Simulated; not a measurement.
# Co4Cl8, PBE: a self-consistent calculation at fixed positions

Program: an electronic-structure code (development build), plane waves with its own PAW datasets. The cell is a slab in vacuum. It was generated, and needn't be a real material.

## Input

Lengths are in Å, energies in eV and positions fractional. Keys for the starting density, mixing and convergence are left out.

```yaml
crystal:
  lattice:
    - [3.542374, 0.0, 0.0]
    - [-1.885481, -5.945595, 0.0]
    - [0.0, 0.0, 27.82991078]
  atoms:
    - { symbol: Co, position: [0.267383, 0.006552, 0.34340962] }
    - { symbol: Co, position: [0.711219, 0.829481, 0.45620602] }
    - { symbol: Co, position: [0.127936, 0.773045, 0.54885888] }
    - { symbol: Co, position: [0.557435, 0.711765, 0.6690268] }
    - { symbol: Cl, position: [0.590998, 0.720407, 0.37101075] }
    - { symbol: Cl, position: [0.025344, 0.578097, 0.47981935] }
    - { symbol: Cl, position: [0.479108, 0.532785, 0.58373203] }
    - { symbol: Cl, position: [0.876253, 0.390542, 0.69457322] }
    - { symbol: Cl, position: [0.962475, 0.237049, 0.30542678] }
    - { symbol: Cl, position: [0.218742, 0.101782, 0.41726058] }
    - { symbol: Cl, position: [0.721562, 0.042992, 0.53019044] }
    - { symbol: Cl, position: [0.123988, 0.904502, 0.63869738] }
kpoints:
  mp_grid: { grid: [5, 3, 1], shift: [0.5, 0.0, 0.0] }
magnetization:
  spin_polarized: false
scf:
  occupations: { method: methfessel_paxton, width: 0.2831 }
  lower_state_search: "off"
hamiltonian:
  pseudopotentials: { kind: paw }
  xc: pbe
efield:
  axis: 3
  dipole_correction: true
basis:
  ecutwfc: 420
```

## Result

- Free energy: -29141.6616 eV per cell, -2428.4718 eV per atom (its zero depends on the PAW datasets)
- Energy extrapolated to zero smearing: -29141.6400 eV per cell
- Valence electrons: 124
- k-points at the start of the run: 8
- Spin: not polarised

Electrons near each atom are the smooth valence density's integral over a sphere (radii in Å: Co 1.39, Cl 1.28). The spheres may overlap, only waves up to 11 Å⁻¹ are summed, and the values aren't ionic charges.

| Atom | Electrons |
|---|---|
| Co 1 | 16.31 |
| Co 2 | 16.35 |
| Co 3 | 16.41 |
| Co 4 | 16.20 |
| Cl 5 | 6.15 |
| Cl 6 | 6.24 |
| Cl 7 | 6.15 |
| Cl 8 | 6.06 |
| Cl 9 | 6.12 |
| Cl 10 | 6.26 |
| Cl 11 | 6.19 |
| Cl 12 | 6.24 |

Long-wave Fourier components of the smooth valence density, as its integral over the cell times exp(-iG·r), in electrons:

| h k l | d, Å | Re | Im |
|---|---|---|---|
| 0 0 1 | 27.830 | -89.7 | 1.96 |
| 0 0 2 | 13.915 | 20.3 | -0.45 |
| 0 0 3 | 9.277 | 21.7 | -2.70 |
| 0 0 4 | 6.957 | -11.7 | 2.37 |
| 0 1 0 | 5.946 | 20.4 | 41.4 |
| 0 1 1 | 5.814 | -32.9 | -57.5 |
| 0 1 -1 | 5.814 | 0.06 | -15.3 |
| 0 0 5 | 5.566 | -19.0 | 2.88 |
| 0 1 2 | 5.467 | 22.6 | 45.3 |
| 0 1 -2 | 5.467 | -10.2 | 0.07 |
| 0 1 3 | 5.006 | 3.27 | -12.2 |
| 0 1 -3 | 5.006 | 5.97 | -0.18 |
| 0 0 6 | 4.638 | 27.2 | -7.86 |
| 0 1 4 | 4.520 | -19.9 | -12.1 |

This state isn't known to be the ground state.
